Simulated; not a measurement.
# KGe4O6I, a composed functional: a self-consistent calculation at fixed positions

Program: an electronic-structure code (development build), plane waves with its own PAW datasets. The cell is a known structure type with other elements put in, at an estimated volume. It was generated, and needn't be a real material.

## Input

Lengths are in Å, energies in eV and positions fractional. Keys for the starting density, mixing and convergence are left out.

```yaml
crystal:
  lattice:
    - [5.282927, 0.0, 0.0]
    - [-2.641464, 4.575154, 0.0]
    - [0.0, 0.0, 8.999165]
  atoms:
    - { symbol: K, position: [0.0, 0.0, 0.5] }
    - { symbol: Ge, position: [0.33333, 0.66667, 0.20796] }
    - { symbol: Ge, position: [0.66666, 0.33333, 0.20796] }
    - { symbol: Ge, position: [0.33333, 0.66667, 0.79204] }
    - { symbol: Ge, position: [0.66667, 0.33334, 0.79204] }
    - { symbol: O, position: [0.5, 0.0, 0.3171] }
    - { symbol: O, position: [0.5, 0.5, 0.3171] }
    - { symbol: O, position: [0.0, 0.5, 0.3171] }
    - { symbol: O, position: [0.0, 0.5, 0.6829] }
    - { symbol: O, position: [0.5, 0.5, 0.6829] }
    - { symbol: O, position: [0.5, 0.0, 0.6829] }
    - { symbol: I, position: [0.0, 0.0, 0.0] }
kpoints:
  mp_grid: { grid: [4, 4, 2], shift: [0.0, 0.0, 0.0] }
magnetization:
  spin_polarized: false
scf:
  occupations: { method: fermi_dirac }
  lower_state_search: "off"
hamiltonian:
  pseudopotentials: { kind: paw }
  xc: { exchange: b88, correlation: lda }
basis:
  ecutwfc: 420
```

## Result

- Free energy: -29979.0331 eV per cell, -2498.2528 eV per atom (its zero depends on the PAW datasets)
- Energy extrapolated to zero smearing: -29978.9200 eV per cell
- Valence electrons: 118
- k-points at the start of the run: 8
- Spin: not polarised

Electrons near each atom are the smooth valence density's integral over a sphere (radii in Å: K 1.40, Ge 1.40, O 0.95, I 1.40). The spheres may overlap, only waves up to 11 Å⁻¹ are summed, and the values aren't ionic charges.

| Atom | Electrons |
|---|---|
| K 1 | 7.72 |
| Ge 2 | 13.96 |
| Ge 3 | 13.96 |
| Ge 4 | 13.96 |
| Ge 5 | 13.96 |
| O 6 | 5.74 |
| O 7 | 5.74 |
| O 8 | 5.74 |
| O 9 | 5.74 |
| O 10 | 5.74 |
| O 11 | 5.74 |
| I 12 | 15.09 |

Long-wave Fourier components of the smooth valence density, as its integral over the cell times exp(-iG·r), in electrons:

| h k l | d, Å | Re | Im |
|---|---|---|---|
| 0 0 1 | 8.999 | 6.95 | 0.00 |
| 1 -1 0 | 4.575 | -13.7 | 0.00 |
| 0 1 0 | 4.575 | -13.7 | 0.00 |
| 1 0 0 | 4.575 | -13.7 | 0.00 |
| 0 0 2 | 4.500 | -40.5 | 0.00 |
| 1 -1 1 | 4.078 | 4.65 | 0.00 |
| 1 -1 -1 | 4.078 | 4.65 | 0.00 |
| 0 1 1 | 4.078 | 4.65 | 0.00 |
| 0 1 -1 | 4.078 | 4.65 | 0.00 |
| 1 0 1 | 4.078 | 4.65 | 0.00 |
| 1 0 -1 | 4.078 | 4.65 | 0.00 |
| 0 1 2 | 3.208 | 39.3 | 0.00 |
| 0 1 -2 | 3.208 | 39.3 | 0.00 |
| 1 0 2 | 3.208 | 39.3 | 0.00 |

This state isn't known to be the ground state.
